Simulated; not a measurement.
# AsTe, a composed functional: a self-consistent calculation at fixed positions

Program: an electronic-structure code (development build), plane waves with its own PAW datasets. The cell is a known structure type with other elements put in, at an estimated volume. It was generated, and needn't be a real material.

## Input

Lengths are in Å, energies in eV and positions fractional. Keys for the starting density, mixing and convergence are left out.

```yaml
crystal:
  lattice:
    - [2.06709, 3.5803, 0.0]
    - [-2.06709, 3.5803, 0.0]
    - [0.0, -2.386867, 3.709856]
  atoms:
    - { symbol: As, position: [0.0, 0.0, 0.0] }
    - { symbol: Te, position: [0.5, 0.5, 0.5] }
kpoints:
  mp_grid: { grid: [5, 5, 5], shift: [0.0, 0.0, 0.0] }
magnetization:
  spin_polarized: false
scf:
  occupations: { method: fermi_dirac }
  lower_state_search: "off"
hamiltonian:
  pseudopotentials: { kind: paw }
  xc: { exchange: { slater: 0.46, b88: 0.54 }, correlation: pbe }
basis:
  ecutwfc: 420
```

## Result

- Free energy: -11700.6816 eV per cell, -5850.3408 eV per atom (its zero depends on the PAW datasets)
- Energy extrapolated to zero smearing: -11700.6606 eV per cell
- Valence electrons: 31
- k-points at the start of the run: 19
- Spin: not polarised

Electrons near each atom are the smooth valence density's integral over a sphere (radii in Å: As 1.40, Te 1.40). The spheres may overlap, only waves up to 11 Å⁻¹ are summed, and the values aren't ionic charges.

| Atom | Electrons |
|---|---|
| As 1 | 13.70 |
| Te 2 | 13.93 |

Long-wave Fourier components of the smooth valence density, as its integral over the cell times exp(-iG·r), in electrons:

| h k l | d, Å | Re | Im |
|---|---|---|---|
| 0 0 1 | 3.710 | 0.31 | 0.00 |
| 1 0 0 | 3.408 | 0.44 | 0.00 |
| 0 1 0 | 3.408 | 0.44 | 0.00 |
| 1 1 -1 | 3.408 | 0.44 | 0.00 |
| 0 1 -1 | 3.011 | 19.3 | 0.00 |
| 1 0 -1 | 3.011 | 19.3 | 0.00 |
| 1 1 0 | 3.011 | 19.3 | 0.00 |
| 0 1 1 | 2.197 | 14.5 | 0.00 |
| 1 0 1 | 2.197 | 14.5 | 0.00 |
| 1 1 -2 | 2.197 | 14.5 | 0.00 |
| 1 -1 0 | 2.067 | 13.6 | 0.00 |
| 2 1 -1 | 2.067 | 13.6 | 0.00 |
| 1 2 -1 | 2.067 | 13.6 | 0.00 |
| 1 0 -2 | 1.890 | 1.18 | 0.00 |

This state isn't known to be the ground state.
